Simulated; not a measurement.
# Cs4Pd2Cl8, revPBE: a self-consistent calculation at fixed positions

Program: an electronic-structure code (development build), plane waves with its own PAW datasets. The cell matches entry 1532214 of the Crystallography Open Database, at 0.978 times its volume per atom.

## Input

Lengths are in Å, energies in eV and positions fractional. Keys for the starting density, mixing and convergence are left out.

```yaml
crystal:
  lattice:
    - [5.22569863, 5.11700569, 0.0]
    - [5.22569863, -5.11700569, 0.0]
    - [0.0, 0.0, -9.3902762]
  atoms:
    - { symbol: Cs, position: [0.51277, 0.02903, 0.75] }
    - { symbol: Cs, position: [0.48723, 0.97097, 0.25] }
    - { symbol: Cs, position: [0.02903, 0.51277, 0.25] }
    - { symbol: Cs, position: [0.97097, 0.48723, 0.75] }
    - { symbol: Pd, position: [0.0, 0.0, 0.0] }
    - { symbol: Pd, position: [0.0, 0.0, 0.5] }
    - { symbol: Cl, position: [0.2231, 0.7769, 0.9779] }
    - { symbol: Cl, position: [0.7769, 0.2231, 0.4779] }
    - { symbol: Cl, position: [0.7769, 0.2231, 0.0221] }
    - { symbol: Cl, position: [0.2231, 0.7769, 0.5221] }
    - { symbol: Cl, position: [0.219, 0.219, 0.0] }
    - { symbol: Cl, position: [0.781, 0.781, 0.5] }
    - { symbol: Cl, position: [0.781, 0.781, 0.0] }
    - { symbol: Cl, position: [0.219, 0.219, 0.5] }
kpoints:
  mp_grid: { grid: [3, 3, 2], shift: [0.0, 0.0, 0.5] }
magnetization:
  spin_polarized: false
scf:
  occupations: { method: fermi_dirac }
hamiltonian:
  pseudopotentials: { kind: paw }
  xc: revpbe
basis:
  ecutwfc: 420
```

## Result

- Free energy: -45344.4073 eV per cell, -3238.8862 eV per atom (its zero depends on the PAW datasets)
- Energy extrapolated to zero smearing: -45344.4072 eV per cell
- Valence electrons: 128
- k-points at the start of the run: 4
- Spin: not polarised

Electrons near each atom are the smooth valence density's integral over a sphere (radii in Å: Cs 1.40, Pd 1.40, Cl 1.28). The spheres may overlap, only waves up to 11 Å⁻¹ are summed, and the values aren't ionic charges.

| Atom | Electrons |
|---|---|
| Cs 1 | 6.71 |
| Cs 2 | 6.71 |
| Cs 3 | 6.71 |
| Cs 4 | 6.71 |
| Pd 5 | 17.47 |
| Pd 6 | 17.47 |
| Cl 7 | 6.27 |
| Cl 8 | 6.27 |
| Cl 9 | 6.27 |
| Cl 10 | 6.27 |
| Cl 11 | 6.28 |
| Cl 12 | 6.28 |
| Cl 13 | 6.28 |
| Cl 14 | 6.28 |

Long-wave Fourier components of the smooth valence density, as its integral over the cell times exp(-iG·r), in electrons:

| h k l | d, Å | Re | Im |
|---|---|---|---|
| 0 1 0 | 7.312 | 42.1 | 0.00 |
| 1 0 0 | 7.312 | 42.1 | 0.00 |
| 0 1 1 | 5.769 | 0.09 | 0.00 |
| 0 1 -1 | 5.769 | -0.09 | 0.00 |
| 1 0 1 | 5.769 | -0.09 | 0.00 |
| 1 0 -1 | 5.769 | 0.09 | 0.00 |
| 1 1 0 | 5.226 | 9.01 | 0.00 |
| 1 -1 0 | 5.117 | 8.01 | 0.00 |
| 0 0 2 | 4.695 | 49.8 | 0.00 |
| 1 -1 1 | 4.493 | 3.12 | 0.00 |
| 1 -1 -1 | 4.493 | -3.12 | 0.00 |
| 0 1 2 | 3.951 | 34.2 | 0.00 |
| 0 1 -2 | 3.951 | 34.2 | 0.00 |
| 1 0 2 | 3.951 | 34.2 | 0.00 |

This state isn't known to be the ground state.
